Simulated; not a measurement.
# Ga2Na2Sb4K4, a composed functional: a self-consistent calculation at fixed positions

Program: an electronic-structure code (development build), plane waves with its own PAW datasets. The cell is a known structure type with other elements put in, at an estimated volume. It was generated, and needn't be a real material.

## Input

Lengths are in Å, energies in eV and positions fractional. Keys for the starting density, mixing and convergence are left out.

```yaml
crystal:
  lattice:
    - [0.0, 0.0, 6.811915]
    - [6.977198, 0.0, 0.0]
    - [3.488599, 7.672887, -3.405958]
  atoms:
    - { symbol: Ga, position: [0.75, 0.5, 0.0] }
    - { symbol: Ga, position: [0.25, 0.5, 0.0] }
    - { symbol: Na, position: [0.25, 0.0, 0.0] }
    - { symbol: Na, position: [0.75, 0.0, 0.0] }
    - { symbol: Sb, position: [0.59463, 0.60684, 0.18926] }
    - { symbol: Sb, position: [0.40537, 0.39316, 0.81074] }
    - { symbol: Sb, position: [0.90537, 0.7961, 0.81074] }
    - { symbol: Sb, position: [0.09463, 0.2039, 0.18926] }
    - { symbol: K, position: [0.82584, 0.41583, 0.65168] }
    - { symbol: K, position: [0.17416, 0.58417, 0.34832] }
    - { symbol: K, position: [0.67416, 0.06751, 0.34832] }
    - { symbol: K, position: [0.32584, 0.93249, 0.65168] }
kpoints:
  mp_grid: { grid: [3, 3, 3], shift: [0.0, 0.0, 0.5] }
magnetization:
  spin_polarized: false
scf:
  occupations: { method: fermi_dirac }
  lower_state_search: "off"
hamiltonian:
  pseudopotentials: { kind: paw }
  xc: { exchange: { b88: 0.53, rpw86: 0.47 }, correlation: lda }
basis:
  ecutwfc: 420
```

## Result

- Free energy: -43270.7753 eV per cell, -3605.8979 eV per atom (its zero depends on the PAW datasets)
- Energy extrapolated to zero smearing: -43270.7713 eV per cell
- Valence electrons: 140
- k-points at the start of the run: 8
- Spin: not polarised

Electrons near each atom are the smooth valence density's integral over a sphere (radii in Å: Ga 1.40, Na 1.40, Sb 1.40, K 1.40). The spheres may overlap, only waves up to 11 Å⁻¹ are summed, and the values aren't ionic charges.

| Atom | Electrons |
|---|---|
| Ga 1 | 12.13 |
| Ga 2 | 12.13 |
| Na 3 | 8.35 |
| Na 4 | 8.35 |
| Sb 5 | 13.34 |
| Sb 6 | 13.34 |
| Sb 7 | 13.34 |
| Sb 8 | 13.34 |
| K 9 | 7.86 |
| K 10 | 7.86 |
| K 11 | 7.86 |
| K 12 | 7.86 |

Long-wave Fourier components of the smooth valence density, as the integral over the cell of the density times exp(-iG·r), in electrons:

| h k l | d, Å | Re | Im |
|---|---|---|---|
| 0 0 1 | 7.673 | 43.2 | 0.00 |
| 0 1 0 | 6.351 | -19.6 | 0.00 |
| 0 1 1 | 6.351 | -19.6 | 0.00 |
| 0 1 2 | 4.125 | -4.28 | 0.00 |
| 0 1 -1 | 4.125 | -4.28 | 0.00 |
| 1 1 1 | 4.114 | -19.2 | 0.00 |
| 1 1 -1 | 4.114 | 19.2 | 0.00 |
| 1 -1 0 | 4.114 | 19.2 | 0.00 |
| 1 -1 -2 | 4.114 | -19.2 | 0.00 |
| 0 0 2 | 3.836 | -4.18 | 0.00 |
| 0 2 1 | 3.489 | -22.0 | 0.00 |
| 2 0 -1 | 3.406 | 29.0 | 0.00 |
| 0 2 0 | 3.176 | 33.1 | 0.00 |
| 0 2 2 | 3.176 | 33.1 | 0.00 |

This state isn't known to be the ground state.
